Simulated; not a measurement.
# Na2Fe2F6, r2SCAN: a self-consistent calculation at fixed positions

Program: an electronic-structure code (development build), plane waves with its own PAW datasets. The cell is disordered. It was generated, and needn't be a real material.

## Input

Lengths are in Å, energies in eV and positions fractional. Keys for the starting density, mixing and convergence are left out.

```yaml
crystal:
  lattice:
    - [5.164683, -0.110914, 0.835166]
    - [-0.373978, 5.9149, -0.260421]
    - [0.559992, 0.07445, 4.366194]
  atoms:
    - { symbol: Na, position: [0.020898, 0.152164, 0.647262] }
    - { symbol: Na, position: [0.639662, 0.333583, 0.305015] }
    - { symbol: Fe, position: [0.219039, 0.466024, 0.064068] }
    - { symbol: Fe, position: [0.337013, 0.987674, 0.026756] }
    - { symbol: F, position: [0.351907, 0.852994, 0.547934] }
    - { symbol: F, position: [0.819353, 0.967854, 0.256805] }
    - { symbol: F, position: [0.936309, 0.74185, 0.679258] }
    - { symbol: F, position: [0.644766, 0.73084, 0.426471] }
    - { symbol: F, position: [0.669394, 0.789136, 0.034028] }
    - { symbol: F, position: [0.999262, 0.751123, 0.279417] }
kpoints:
  mp_grid: { grid: [4, 3, 4], shift: [0.0, 0.0, 0.0] }
magnetization:
  spin_polarized: false
scf:
  occupations: { method: gaussian, width: 0.1049 }
  lower_state_search: "off"
hamiltonian:
  pseudopotentials: { kind: paw }
  xc: r2scan
basis:
  ecutwfc: 500
```

## Result

- Free energy: -16781.3303 eV per cell, -1678.1330 eV per atom (its zero depends on the PAW datasets)
- Energy extrapolated to zero smearing: -16781.2958 eV per cell
- Valence electrons: 92
- k-points at the start of the run: 26
- Spin: not polarised

Electrons near each atom are the smooth valence density's integral over a sphere (radii in Å: Na 1.40, Fe 1.40, F 0.96). The spheres may overlap, only waves up to 11 Å⁻¹ are summed, and the values aren't ionic charges.

| Atom | Electrons |
|---|---|
| Na 1 | 8.32 |
| Na 2 | 8.29 |
| Fe 3 | 14.96 |
| Fe 4 | 14.99 |
| F 5 | 6.65 |
| F 6 | 6.77 |
| F 7 | 6.60 |
| F 8 | 6.71 |
| F 9 | 6.66 |
| F 10 | 6.72 |

Long-wave Fourier components of the smooth valence density, as its integral over the cell times exp(-iG·r), in electrons:

| h k l | d, Å | Re | Im |
|---|---|---|---|
| 0 1 0 | 5.908 | 11.8 | 17.1 |
| 1 0 0 | 5.001 | 2.35 | -6.69 |
| 0 0 1 | 4.222 | 8.71 | -17.2 |
| 1 -1 0 | 3.986 | 4.65 | 1.27 |
| 1 0 1 | 3.796 | 0.55 | -11.3 |
| 1 1 0 | 3.668 | -9.75 | 0.89 |
| 0 1 -1 | 3.450 | -3.43 | -8.04 |
| 0 1 1 | 3.420 | 0.04 | 0.49 |
| 1 -1 1 | 3.304 | -5.44 | 5.57 |
| 1 1 1 | 3.093 | -1.77 | 5.31 |
| 0 2 0 | 2.954 | -1.20 | 13.7 |
| 1 0 -1 | 2.854 | -12.5 | -24.0 |
| 1 -2 0 | 2.642 | -7.35 | -12.3 |
| 1 -1 -1 | 2.613 | -2.71 | 3.33 |

This state isn't known to be the ground state.
